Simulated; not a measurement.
# Be2B, r2SCAN: a self-consistent calculation at fixed positions

Program: an electronic-structure code (development build), plane waves with its own PAW datasets. The cell is strained, with displaced atoms. It was generated, and needn't be a real material.

## Input

Lengths are in Å, energies in eV and positions fractional. Keys for the starting density, mixing and convergence are left out.

```yaml
crystal:
  lattice:
    - [-0.025465, 2.361866, 2.374702]
    - [2.381056, -0.03996, 2.389197]
    - [2.330481, 2.325786, 0.010616]
  atoms:
    - { symbol: Be, position: [0.33895, 0.211948, 0.258855] }
    - { symbol: Be, position: [0.658625, 0.709516, 0.751912] }
    - { symbol: B, position: [0.912569, 0.088137, 0.957196] }
kpoints:
  mp_grid: { grid: [6, 6, 7], shift: [0.5, 0.5, 0.5] }
magnetization:
  spin_polarized: false
scf:
  occupations: { method: fermi_dirac, width: 0.045 }
  lower_state_search: "off"
hamiltonian:
  pseudopotentials: { kind: paw }
  xc: r2scan
basis:
  ecutwfc: 500
```

## Result

- Free energy: -341.4355 eV per cell, -113.8118 eV per atom (its zero depends on the PAW datasets)
- Energy extrapolated to zero smearing: -341.4324 eV per cell
- Valence electrons: 7
- k-points at the start of the run: 126
- Spin: not polarised

Electrons near each atom are the smooth valence density's integral over a sphere (radii in Å: Be 1.31, B 1.15). The spheres may overlap, only waves up to 11 Å⁻¹ are summed, and the values aren't ionic charges.

| Atom | Electrons |
|---|---|
| Be 1 | 2.68 |
| Be 2 | 2.51 |
| B 3 | 3.10 |

Long-wave Fourier components of the smooth valence density, as the integral over the cell of the density times exp(-iG·r), in electrons:

| h k l | d, Å | Re | Im |
|---|---|---|---|
| 0 1 0 | 2.777 | 1.06 | -0.75 |
| 1 0 0 | 2.754 | 0.43 | 0.72 |
| 1 1 1 | 2.715 | 1.82 | 0.48 |
| 0 0 1 | 2.699 | 1.14 | 0.34 |
| 1 1 0 | 2.377 | 0.53 | -0.11 |
| 0 1 1 | 2.368 | 0.34 | -0.45 |
| 1 0 1 | 2.363 | 0.21 | 0.79 |
| 1 -1 0 | 1.700 | -0.21 | 0.05 |
| 1 2 1 | 1.686 | 0.17 | -0.14 |
| 0 1 -1 | 1.677 | -0.10 | -0.15 |
| 2 1 1 | 1.675 | -0.03 | 0.17 |
| 1 0 -1 | 1.669 | -0.18 | 0.09 |
| 1 1 2 | 1.646 | 0.16 | 0.12 |
| 0 2 1 | 1.445 | -0.10 | 0.01 |

This state isn't known to be the ground state.
